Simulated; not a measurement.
# F4Cu2, HSE06: a self-consistent calculation at fixed positions

Program: an electronic-structure code (development build), plane waves with its own PAW datasets. The cell is a known structure type with other elements put in, at an estimated volume. It was generated, and needn't be a real material.

## Input

Lengths are in Å, energies in eV and positions fractional. Keys for the starting density, mixing and convergence are left out.

```yaml
crystal:
  lattice:
    - [4.76993813, 0.0, 0.0]
    - [0.0, 4.76993813, 0.0]
    - [0.0, 0.0, 3.1633401]
  atoms:
    - { symbol: F, position: [0.30369, 0.30369, 0.0] }
    - { symbol: F, position: [0.19631, 0.80369, 0.5] }
    - { symbol: F, position: [0.69631, 0.69631, 0.0] }
    - { symbol: F, position: [0.80369, 0.19631, 0.5] }
    - { symbol: Cu, position: [0.0, 0.0, 0.0] }
    - { symbol: Cu, position: [0.5, 0.5, 0.5] }
kpoints:
  mp_grid: { grid: [2, 2, 4], shift: [0, 0, 0] }
magnetization:
  spin_polarized: false
scf:
  occupations: { method: fermi_dirac, width: 0.0117 }
hamiltonian:
  pseudopotentials: { kind: paw }
  xc: hse06
total_charge: 2
basis:
  ecutwfc: 420
```

## Result

The hybrid ran on the mesh above. Its free energy and density were then corrected to a 4×4×6 mesh, by adding the change that a PBE run showed between the two meshes.

- Free energy: -16484.1253 eV per cell, -2747.3542 eV per atom (its zero depends on the PAW datasets)
- Valence electrons: 64
- k-points at the start of the run: 9
- Spin: not polarised

Electrons near each atom are the smooth valence density's integral over a sphere (radii in Å: F 0.96, Cu 1.40). The spheres may overlap, only waves up to 11 Å⁻¹ are summed, and the values aren't ionic charges.

| Atom | Electrons |
|---|---|
| F 1 | 6.55 |
| F 2 | 6.55 |
| F 3 | 6.55 |
| F 4 | 6.55 |
| Cu 5 | 18.03 |
| Cu 6 | 18.03 |

Long-wave Fourier components of the smooth valence density, as its integral over the cell times exp(-iG·r), in electrons:

| h k l | d, Å | Re | Im |
|---|---|---|---|
| 1 1 0 | 3.373 | 32.0 | 0.00 |
| 1 -1 0 | 3.373 | 32.0 | 0.00 |
| 0 1 1 | 2.636 | 20.2 | 0.00 |
| 0 1 -1 | 2.636 | 20.2 | 0.00 |
| 1 0 1 | 2.636 | 20.2 | 0.00 |
| 1 0 -1 | 2.636 | 20.2 | 0.00 |
| 0 2 0 | 2.385 | 11.1 | 0.00 |
| 2 0 0 | 2.385 | 11.1 | 0.00 |
| 1 1 1 | 2.307 | -16.0 | 0.00 |
| 1 1 -1 | 2.307 | -16.0 | 0.00 |
| 1 -1 1 | 2.307 | 16.0 | 0.00 |
| 1 -1 -1 | 2.307 | 16.0 | 0.00 |
| 1 2 0 | 2.133 | 9.95 | 0.00 |
| 1 -2 0 | 2.133 | -9.95 | 0.00 |

A later search on this cell and these settings reached a state 170 meV per atom lower, so the state above isn't the ground state.
